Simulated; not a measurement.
# Sn2Al2Sr3, PBE: a self-consistent calculation at fixed positions

Program: an electronic-structure code (development build), plane waves with its own PAW datasets. The cell is strained, with displaced atoms. It was generated, and needn't be a real material.

## Input

Lengths are in Å, energies in eV and positions fractional. Keys for the starting density, mixing and convergence are left out.

```yaml
crystal:
  lattice:
    - [-0.007404, -0.025521, 4.987653]
    - [4.42956, 0.019832, -0.006687]
    - [2.262444, 9.891419, -2.548262]
  atoms:
    - { symbol: Sn, position: [0.398904, 0.647415, 0.731767] }
    - { symbol: Sn, position: [0.589741, 0.350561, 0.267385] }
    - { symbol: Al, position: [0.471797, 0.138133, 0.850678] }
    - { symbol: Al, position: [0.597851, 0.923549, 0.11104] }
    - { symbol: Sr, position: [0.990582, 0.474865, 0.028724] }
    - { symbol: Sr, position: [0.217045, 0.84787, 0.353029] }
    - { symbol: Sr, position: [0.829894, 0.186246, 0.641175] }
kpoints:
  mp_grid: { grid: [4, 4, 2], shift: [0.0, 0.0, 0.0] }
magnetization:
  spin_polarized: false
scf:
  occupations: { method: fermi_dirac }
  lower_state_search: "off"
hamiltonian:
  pseudopotentials: { kind: paw }
  xc: pbe
basis:
  ecutwfc: 420
```

## Result

- Free energy: -23758.2365 eV per cell, -3394.0338 eV per atom (its zero depends on the PAW datasets)
- Energy extrapolated to zero smearing: -23758.1932 eV per cell
- Valence electrons: 64
- k-points at the start of the run: 20
- Spin: not polarised

Electrons near each atom are the smooth valence density's integral over a sphere (radii in Å: Sn 1.40, Al 1.40, Sr 1.40). The spheres may overlap, only waves up to 11 Å⁻¹ are summed, and the values aren't ionic charges.

| Atom | Electrons |
|---|---|
| Sn 1 | 12.50 |
| Sn 2 | 12.41 |
| Al 3 | 2.29 |
| Al 4 | 2.08 |
| Sr 5 | 8.05 |
| Sr 6 | 8.05 |
| Sr 7 | 8.03 |

Long-wave Fourier components of the smooth valence density, as its integral over the cell times exp(-iG·r), in electrons:

| h k l | d, Å | Re | Im |
|---|---|---|---|
| 0 0 1 | 9.868 | -1.62 | -1.44 |
| 0 0 2 | 4.934 | -18.9 | -2.82 |
| 1 0 -1 | 4.847 | 0.82 | 1.15 |
| 1 0 0 | 4.824 | -9.55 | -0.29 |
| 0 1 1 | 4.330 | -14.2 | -0.67 |
| 0 1 0 | 4.314 | -10.5 | -2.21 |
| 1 0 -2 | 3.994 | 11.8 | 5.67 |
| 1 0 1 | 3.955 | 6.93 | 1.33 |
| 0 1 2 | 3.689 | -0.58 | 2.16 |
| 0 1 -1 | 3.659 | 0.43 | -0.48 |
| 1 -1 -1 | 3.317 | 21.3 | -0.33 |
| 1 1 0 | 3.307 | 20.3 | -2.30 |
| 0 0 3 | 3.289 | 18.7 | -2.47 |
| 1 -1 -2 | 3.157 | -15.9 | -0.61 |

This state isn't known to be the ground state.
